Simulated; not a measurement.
# PtTl2F6, r2SCAN: a self-consistent calculation at fixed positions

Program: an electronic-structure code (development build), plane waves with its own PAW datasets. The cell is a known structure type with other elements put in, then strained and with its atoms displaced. It was generated, and needn't be a real material.

## Input

Lengths are in Å, energies in eV and positions fractional. Keys for the starting density, mixing and convergence are left out.

```yaml
crystal:
  lattice:
    - [0.043572, 4.124025, 4.03511]
    - [4.069794, 0.000546, 4.078136]
    - [3.982732, 4.079988, 0.087609]
  atoms:
    - { symbol: Pt, position: [0.978301, 0.001763, 0.002128] }
    - { symbol: Tl, position: [0.252833, 0.24943, 0.247554] }
    - { symbol: Tl, position: [0.782211, 0.749298, 0.738442] }
    - { symbol: F, position: [0.788726, 0.26312, 0.225556] }
    - { symbol: F, position: [0.219105, 0.796256, 0.177761] }
    - { symbol: F, position: [0.210031, 0.763608, 0.758156] }
    - { symbol: F, position: [0.752109, 0.199995, 0.804721] }
    - { symbol: F, position: [0.211477, 0.263324, 0.769376] }
    - { symbol: F, position: [0.841603, 0.733871, 0.237741] }
kpoints:
  mp_grid: { grid: [4, 4, 4], shift: [0.0, 0.0, 0.5] }
magnetization:
  spin_polarized: false
scf:
  occupations: { method: fermi_dirac }
  lower_state_search: "off"
hamiltonian:
  pseudopotentials: { kind: paw }
  xc: r2scan
basis:
  ecutwfc: 500
```

## Result

- Free energy: -40307.7533 eV per cell, -4478.6393 eV per atom (its zero depends on the PAW datasets)
- Energy extrapolated to zero smearing: -40307.7533 eV per cell
- Valence electrons: 86
- k-points at the start of the run: 32
- Spin: not polarised

Electrons near each atom are the smooth valence density's integral over a sphere (radii in Å: Pt 1.40, Tl 1.40, F 0.96). The spheres may overlap, only waves up to 11 Å⁻¹ are summed, and the values aren't ionic charges.

| Atom | Electrons |
|---|---|
| Pt 1 | 19.25 |
| Tl 2 | 11.17 |
| Tl 3 | 11.18 |
| F 4 | 6.72 |
| F 5 | 6.95 |
| F 6 | 6.74 |
| F 7 | 6.92 |
| F 8 | 6.74 |
| F 9 | 6.99 |

Long-wave Fourier components of the smooth valence density, as its integral over the cell times exp(-iG·r), in electrons:

| h k l | d, Å | Re | Im |
|---|---|---|---|
| 1 1 1 | 4.715 | 16.1 | 1.50 |
| 0 1 0 | 4.714 | 16.7 | -0.22 |
| 1 0 0 | 4.645 | 24.9 | 0.94 |
| 0 0 1 | 4.579 | 20.7 | 0.17 |
| 1 0 1 | 4.101 | 8.23 | -0.28 |
| 1 1 0 | 4.011 | 7.68 | 5.56 |
| 0 1 1 | 4.003 | 7.37 | -0.12 |
| 2 1 1 | 2.884 | 14.7 | 0.45 |
| 1 2 1 | 2.881 | 13.0 | 5.08 |
| 1 -1 0 | 2.881 | 12.4 | -3.31 |
| 0 1 -1 | 2.852 | 15.0 | -1.89 |
| 1 1 2 | 2.849 | 14.4 | -3.46 |
| 1 0 -1 | 2.788 | 13.5 | 1.68 |
| 2 1 2 | 2.470 | 5.57 | -1.84 |

This state isn't known to be the ground state.
